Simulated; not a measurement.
# Ir3Co, HSE06: a self-consistent calculation at fixed positions

Program: an electronic-structure code (development build), plane waves with its own PAW datasets. The cell is a known structure type with other elements put in, then strained and with its atoms displaced. It was generated, and needn't be a real material.

## Input

Lengths are in Å, energies in eV and positions fractional. Keys for the starting density, mixing and convergence are left out.

```yaml
crystal:
  lattice:
    - [3.664556, -0.013021, -0.018037]
    - [-0.013021, 3.668117, 0.036854]
    - [-0.018037, 0.036854, 3.739174]
  atoms:
    - { symbol: Ir, position: [0.933152, 0.516786, 0.496289], spin: 1.0 }
    - { symbol: Ir, position: [0.473481, 0.012323, 0.439938], spin: 1.0 }
    - { symbol: Ir, position: [0.543328, 0.467965, 0.995369], spin: 1.0 }
    - { symbol: Co, position: [0.011877, 0.033836, 0.034694], spin: 3.0 }
kpoints:
  mp_grid: { grid: [5, 5, 5], shift: [0, 0, 0] }
magnetization:
  spin_polarized: true
scf:
  occupations: { method: gaussian, width: 0.1033 }
hamiltonian:
  pseudopotentials: { kind: paw }
  xc: hse06
basis:
  ecutwfc: 420
```

## Result

- Free energy: -40932.3867 eV per cell, -10233.0967 eV per atom (its zero depends on the PAW datasets)
- Energy extrapolated to zero smearing: -40932.3815 eV per cell
- Valence electrons: 68
- k-points at the start of the run: 63
- Spin: collinear
- Total spin moment of the cell: about 2.5 μB

Electrons near each atom are the smooth valence density's integral over a sphere (radii in Å: Ir 1.40, Co 1.39). The spheres may overlap, only waves up to 11 Å⁻¹ are summed, and the values aren't ionic charges. The spin moments are the program's own, from other spheres that don't overlap.

| Atom | Electrons | Spin moment, μB |
|---|---|---|
| Ir 1 | 16.74 | 0.19 |
| Ir 2 | 16.71 | 0.20 |
| Ir 3 | 16.78 | 0.14 |
| Co 4 | 17.47 | 2.06 |

Long-wave Fourier components of the smooth valence density, as its integral over the cell times exp(-iG·r), in electrons:

| h k l | d, Å | Re | Im |
|---|---|---|---|
| 0 0 1 | 3.739 | 2.44 | -7.34 |
| 0 1 0 | 3.667 | 1.99 | -4.94 |
| 1 0 0 | 3.664 | 1.56 | 4.98 |
| 0 1 1 | 2.644 | 2.57 | -10.2 |
| 1 0 -1 | 2.630 | 3.82 | -0.92 |
| 1 0 1 | 2.604 | 2.45 | -0.56 |
| 1 -1 0 | 2.601 | 3.46 | -8.63 |
| 0 1 -1 | 2.592 | 4.02 | 1.25 |
| 1 1 0 | 2.583 | 3.08 | -7.27 |
| 1 -1 -1 | 2.156 | 27.2 | 2.68 |
| 1 1 1 | 2.132 | 26.7 | -0.22 |
| 1 1 -1 | 2.118 | 28.2 | -1.31 |
| 1 -1 1 | 2.115 | 26.0 | 3.40 |
| 0 0 2 | 1.869 | 21.7 | 0.09 |

This state isn't known to be the ground state.
